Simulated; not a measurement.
# Cd4As3Na, PBE: a self-consistent calculation at fixed positions

Program: an electronic-structure code (development build), plane waves with its own PAW datasets. The cell is a crystal's, with a point defect. It was generated, and needn't be a real material.

## Input

Lengths are in Å, energies in eV and positions fractional. Keys for the starting density, mixing and convergence are left out.

```yaml
crystal:
  lattice:
    - [2.269918, 3.617293, -0.087051]
    - [-2.045246, 3.487578, -0.047822]
    - [-0.179906, -2.576747, 11.412293]
  atoms:
    - { symbol: Cd, position: [0.074059, 0.144981, 0.260455] }
    - { symbol: Cd, position: [0.875797, 0.950054, 0.727732] }
    - { symbol: Cd, position: [0.309397, 0.263783, 0.905738] }
    - { symbol: Cd, position: [0.646837, 0.805159, 0.124358] }
    - { symbol: As, position: [0.222503, 0.218367, 0.695296] }
    - { symbol: As, position: [0.784908, 0.876701, 0.325776] }
    - { symbol: As, position: [0.018331, 0.027467, 0.005891] }
    - { symbol: Na, position: [0.515092, 0.42491, 0.486211] }
kpoints:
  mp_grid: { grid: [5, 5, 2], shift: [0.0, 0.0, 0.0] }
magnetization:
  spin_polarized: false
scf:
  occupations: { method: fermi_dirac }
  lower_state_search: "off"
hamiltonian:
  pseudopotentials: { kind: paw }
  xc: pbe
basis:
  ecutwfc: 420
```

## Result

- Free energy: -49070.9397 eV per cell, -6133.8675 eV per atom (its zero depends on the PAW datasets)
- Energy extrapolated to zero smearing: -49070.9288 eV per cell
- Valence electrons: 134
- k-points at the start of the run: 26
- Spin: not polarised

Electrons near each atom are the smooth valence density's integral over a sphere (radii in Å: Cd 1.40, As 1.40, Na 1.40). The spheres may overlap, only waves up to 11 Å⁻¹ are summed, and the values aren't ionic charges.

| Atom | Electrons |
|---|---|
| Cd 1 | 19.06 |
| Cd 2 | 19.04 |
| Cd 3 | 18.98 |
| Cd 4 | 19.03 |
| As 5 | 14.49 |
| As 6 | 14.56 |
| As 7 | 14.28 |
| Na 8 | 8.27 |

Long-wave Fourier components of the smooth valence density, as its integral over the cell times exp(-iG·r), in electrons:

| h k l | d, Å | Re | Im |
|---|---|---|---|
| 0 0 1 | 11.360 | 20.1 | -3.49 |
| 0 0 2 | 5.680 | -24.5 | -1.03 |
| 0 0 3 | 3.787 | 21.4 | -2.39 |
| 1 0 0 | 3.749 | 18.5 | 1.07 |
| 1 0 -1 | 3.723 | -16.5 | -7.87 |
| 0 1 0 | 3.565 | 42.0 | -16.3 |
| 1 1 -1 | 3.540 | 10.1 | -8.22 |
| 0 1 -1 | 3.513 | -5.97 | 3.44 |
| 1 1 0 | 3.446 | -16.5 | 5.63 |
| 1 0 1 | 3.417 | 21.9 | -6.87 |
| 1 0 -2 | 3.359 | -35.4 | -8.21 |
| 1 1 -2 | 3.317 | 29.1 | -1.16 |
| 0 1 1 | 3.300 | 30.3 | -4.85 |
| 0 1 -2 | 3.180 | -39.8 | 5.91 |

This state isn't known to be the ground state.
